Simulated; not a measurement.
# AgSb2F12Y4S4H4, r2SCAN: a self-consistent calculation at fixed positions

Program: an electronic-structure code (development build), plane waves with its own PAW datasets. The cell is a stack of two films. It was generated, and needn't be a real material.

## Input

Lengths are in Å, energies in eV and positions fractional. Keys for the starting density, mixing and convergence are left out.

```yaml
crystal:
  lattice:
    - [7.976595, -0.036453, 0.023953]
    - [1.500683, -9.027987, 0.022429]
    - [0.0191, -0.012786, 6.333005]
  atoms:
    - { symbol: Ag, position: [0.154452, 0.744417, 0.11608] }
    - { symbol: Sb, position: [0.852992, 0.078558, 0.345826] }
    - { symbol: Sb, position: [0.873444, 0.553972, 0.382538] }
    - { symbol: F, position: [0.801173, 0.999951, 0.072028] }
    - { symbol: F, position: [0.504838, 0.468624, 0.207909] }
    - { symbol: F, position: [0.03197, 0.923923, 0.320352] }
    - { symbol: F, position: [0.690229, 0.708767, 0.410788] }
    - { symbol: F, position: [0.666935, 0.174999, 0.422868] }
    - { symbol: F, position: [0.090269, 0.438897, 0.364726] }
    - { symbol: F, position: [0.91487, 0.22802, 0.211175] }
    - { symbol: F, position: [0.36888, 0.262102, 0.052709] }
    - { symbol: F, position: [0.353117, 0.772466, 0.086056] }
    - { symbol: F, position: [0.945481, 0.696329, 0.174143] }
    - { symbol: F, position: [0.492515, 0.987041, 0.223457] }
    - { symbol: F, position: [0.807511, 0.516214, 0.076715] }
    - { symbol: "Y", position: [0.476019, 0.955014, 0.889737] }
    - { symbol: "Y", position: [0.503917, 0.351803, 0.659318] }
    - { symbol: "Y", position: [0.958557, 0.835093, 0.842747] }
    - { symbol: "Y", position: [0.029172, 0.450895, 0.655568] }
    - { symbol: S, position: [0.184712, 0.210683, 0.874681] }
    - { symbol: S, position: [0.839372, 0.097244, 0.683228] }
    - { symbol: S, position: [0.664768, 0.576997, 0.868009] }
    - { symbol: S, position: [0.332625, 0.708002, 0.651387] }
    - { symbol: H, position: [0.864579, 0.276543, 0.867901] }
    - { symbol: H, position: [0.106728, 0.024558, 0.652296] }
    - { symbol: H, position: [0.389874, 0.514607, 0.871294] }
    - { symbol: H, position: [0.609146, 0.774835, 0.626457] }
kpoints:
  mp_grid: { grid: [3, 2, 3], shift: [0.0, 0.5, 0.0] }
magnetization:
  spin_polarized: false
scf:
  occupations: { method: cold, width: 0.1036 }
  lower_state_search: "off"
hamiltonian:
  pseudopotentials: { kind: paw }
  xc: r2scan
basis:
  ecutwfc: 500
```

## Result

- Free energy: -49429.5258 eV per cell, -1830.7232 eV per atom (its zero depends on the PAW datasets)
- Energy extrapolated to zero smearing: -49429.5233 eV per cell
- Valence electrons: 205
- k-points at the start of the run: 9
- Spin: not polarised

Electrons near each atom are the smooth valence density's integral over a sphere (radii in Å: Ag 1.40, Sb 1.40, F 0.96, Y 1.40, S 1.32, H 0.66). The spheres may overlap, only waves up to 11 Å⁻¹ are summed, and the values aren't ionic charges.

| Atom | Electrons |
|---|---|
| Ag 1 | 19.51 |
| Sb 2 | 15.22 |
| Sb 3 | 14.13 |
| F 4 | 6.80 |
| F 5 | 6.61 |
| F 6 | 6.84 |
| F 7 | 6.80 |
| F 8 | 7.01 |
| F 9 | 6.93 |
| F 10 | 6.85 |
| F 11 | 6.63 |
| F 12 | 6.97 |
| F 13 | 6.92 |
| F 14 | 6.70 |
| F 15 | 6.81 |
| Y 16 | 8.65 |
| Y 17 | 8.59 |
| Y 18 | 8.91 |
| Y 19 | 9.54 |
| S 20 | 5.18 |
| S 21 | 5.65 |
| S 22 | 5.30 |
| S 23 | 5.05 |
| H 24 | 0.56 |
| H 25 | 0.55 |
| H 26 | 0.55 |
| H 27 | 0.51 |

Long-wave Fourier components of the smooth valence density, as its integral over the cell times exp(-iG·r), in electrons:

| h k l | d, Å | Re | Im |
|---|---|---|---|
| 0 1 0 | 9.021 | -2.65 | 16.5 |
| 1 0 0 | 7.863 | 27.3 | 19.9 |
| 1 1 0 | 6.494 | 9.45 | 16.7 |
| 0 0 1 | 6.333 | 12.4 | -38.8 |
| 1 -1 0 | 5.487 | -17.5 | -8.72 |
| 0 1 1 | 5.193 | 23.2 | 16.2 |
| 0 1 -1 | 5.173 | 1.39 | 22.0 |
| 1 0 1 | 4.945 | 3.21 | -42.8 |
| 1 0 -1 | 4.919 | -21.8 | -4.90 |
| 1 1 1 | 4.550 | 11.2 | -7.39 |
| 1 1 -1 | 4.518 | -0.36 | 11.7 |
| 0 2 0 | 4.511 | 3.05 | -6.31 |
| 1 2 0 | 4.232 | 29.1 | 22.5 |
| 1 -1 1 | 4.149 | -5.24 | -0.71 |

This state isn't known to be the ground state.
